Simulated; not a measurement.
# Ge4Mn4Yb2, PBE: a self-consistent calculation at fixed positions

Program: an electronic-structure code (development build), plane waves with its own PAW datasets. The cell is strained, with displaced atoms. It was generated, and needn't be a real material.

## Input

Lengths are in Å, energies in eV and positions fractional. Keys for the starting density, mixing and convergence are left out.

```yaml
crystal:
  lattice:
    - [-2.010259, 2.042664, 5.45525]
    - [3.991762, -0.018613, -0.003748]
    - [-0.037227, 7.836916, 0.109577]
  atoms:
    - { symbol: Ge, position: [0.762121, 0.359429, 0.290656] }
    - { symbol: Ge, position: [0.76444, 0.40515, 0.806178] }
    - { symbol: Ge, position: [0.190521, 0.611786, 0.200132] }
    - { symbol: Ge, position: [0.223264, 0.611322, 0.690325] }
    - { symbol: Mn, position: [0.503236, 0.245677, 0.649354] }
    - { symbol: Mn, position: [0.48312, 0.22321, 0.137101] }
    - { symbol: Mn, position: [0.478338, 0.755005, 0.895253] }
    - { symbol: Mn, position: [0.506261, 0.761157, 0.358273] }
    - { symbol: Yb, position: [0.005142, 0.008639, 0.998891] }
    - { symbol: Yb, position: [0.018139, 0.032363, 0.488764] }
kpoints:
  mp_grid: { grid: [4, 5, 3], shift: [0.5, 0.0, 0.0] }
magnetization:
  spin_polarized: false
scf:
  occupations: { method: fermi_dirac, width: 0.0104 }
  lower_state_search: "off"
hamiltonian:
  pseudopotentials: { kind: paw }
  xc: pbe
basis:
  ecutwfc: 420
```

## Result

- Free energy: -60366.3317 eV per cell, -6036.6332 eV per atom (its zero depends on the PAW datasets)
- Energy extrapolated to zero smearing: -60366.3280 eV per cell
- Valence electrons: 164
- k-points at the start of the run: 30
- Spin: not polarised

Electrons near each atom are the smooth valence density's integral over a sphere (radii in Å: Ge 1.40, Mn 1.40, Yb 1.40). The spheres may overlap, only waves up to 11 Å⁻¹ are summed, and the values aren't ionic charges.

| Atom | Electrons |
|---|---|
| Ge 1 | 13.42 |
| Ge 2 | 13.34 |
| Ge 3 | 13.43 |
| Ge 4 | 13.24 |
| Mn 5 | 14.57 |
| Mn 6 | 14.66 |
| Mn 7 | 14.61 |
| Mn 8 | 14.62 |
| Yb 9 | 22.09 |
| Yb 10 | 22.06 |

Long-wave Fourier components of the smooth valence density, as its integral over the cell times exp(-iG·r), in electrons:

| h k l | d, Å | Re | Im |
|---|---|---|---|
| 0 0 1 | 7.305 | 3.63 | -3.72 |
| 1 0 0 | 5.424 | -2.73 | -4.55 |
| 1 0 1 | 5.389 | -1.02 | -1.07 |
| 1 0 -1 | 3.752 | -2.38 | 2.53 |
| 1 -1 0 | 3.748 | -0.39 | -0.53 |
| 0 1 0 | 3.744 | 7.54 | -5.09 |
| 1 0 2 | 3.717 | 10.3 | -4.37 |
| 0 0 2 | 3.652 | -2.53 | 1.47 |
| 1 -1 1 | 3.531 | 1.52 | -0.90 |
| 0 1 1 | 3.503 | 0.51 | -0.75 |
| 0 1 -1 | 3.184 | 0.23 | 7.46 |
| 1 -1 -1 | 3.168 | -4.01 | -3.72 |
| 2 0 1 | 2.910 | -1.51 | 2.66 |
| 1 -1 2 | 2.809 | 29.4 | 12.5 |

This state isn't known to be the ground state.
